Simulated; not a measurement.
# S2Tl4Se, PBE: a self-consistent calculation at fixed positions

Program: an electronic-structure code (development build), plane waves with its own PAW datasets. The cell is a crystal's, with a point defect. It was generated, and needn't be a real material.

## Input

Lengths are in Å, energies in eV and positions fractional. Keys for the starting density, mixing and convergence are left out.

```yaml
crystal:
  lattice:
    - [6.428267, -0.016177, -0.058276]
    - [-3.228144, 5.573674, -0.085547]
    - [-0.076128, -0.172993, 8.700925]
  atoms:
    - { symbol: S, position: [0.332211, 0.658596, 0.250887] }
    - { symbol: S, position: [0.673708, 0.336296, 0.750632] }
    - { symbol: Tl, position: [0.997513, 0.00243, 0.000152] }
    - { symbol: Tl, position: [0.002839, 0.996828, 0.504277] }
    - { symbol: Tl, position: [0.676464, 0.330029, 0.247134] }
    - { symbol: Tl, position: [0.330199, 0.660687, 0.745253] }
    - { symbol: Se, position: [0.512378, 0.076754, 0.529448] }
kpoints:
  mp_grid: { grid: [3, 3, 2], shift: [0.5, 0.0, 0.5] }
magnetization:
  spin_polarized: true
scf:
  occupations: { method: methfessel_paxton, width: 0.1701 }
hamiltonian:
  pseudopotentials: { kind: paw }
  xc: pbe
total_charge: 2
basis:
  ecutwfc: 420
```

## Result

- Free energy: -53054.9839 eV per cell, -7579.2834 eV per atom (its zero depends on the PAW datasets)
- Energy extrapolated to zero smearing: -53054.9849 eV per cell
- Valence electrons: 78
- k-points at the start of the run: 9
- Spin: collinear
- Total spin moment of the cell: about 1.4 μB

Electrons near each atom are the smooth valence density's integral over a sphere (radii in Å: S 1.32, Tl 1.40, Se 1.40). The spheres may overlap, only waves up to 11 Å⁻¹ are summed, and the values aren't ionic charges. The spin moments are the program's own, from other spheres that don't overlap.

| Atom | Electrons | Spin moment, μB |
|---|---|---|
| S 1 | 4.80 | 0.95 |
| S 2 | 4.97 | 0.10 |
| Tl 3 | 10.99 | -0.01 |
| Tl 4 | 11.04 | 0.00 |
| Tl 5 | 11.06 | 0.02 |
| Tl 6 | 11.05 | 0.01 |
| Se 7 | 14.77 | 0.06 |

Long-wave Fourier components of the smooth valence density, as its integral over the cell times exp(-iG·r), in electrons:

| h k l | d, Å | Re | Im |
|---|---|---|---|
| 0 0 1 | 8.694 | -15.1 | 3.03 |
| 1 -1 0 | 5.579 | -7.96 | -4.88 |
| 0 1 0 | 5.562 | 17.5 | -6.89 |
| 1 0 0 | 5.552 | -7.61 | 1.37 |
| 0 1 -1 | 4.774 | -3.53 | 3.20 |
| 1 0 -1 | 4.757 | 3.81 | 2.16 |
| 1 -1 1 | 4.705 | 4.23 | 3.99 |
| 1 -1 -1 | 4.685 | 19.9 | 6.86 |
| 1 0 1 | 4.605 | 22.2 | -2.66 |
| 0 1 1 | 4.601 | -19.7 | 7.31 |
| 0 0 2 | 4.347 | 3.90 | -6.06 |
| 0 1 -2 | 3.495 | 38.9 | -1.01 |
| 1 0 -2 | 3.484 | 15.1 | -3.46 |
| 1 -1 2 | 3.437 | 15.5 | -1.14 |

This state isn't known to be the ground state.
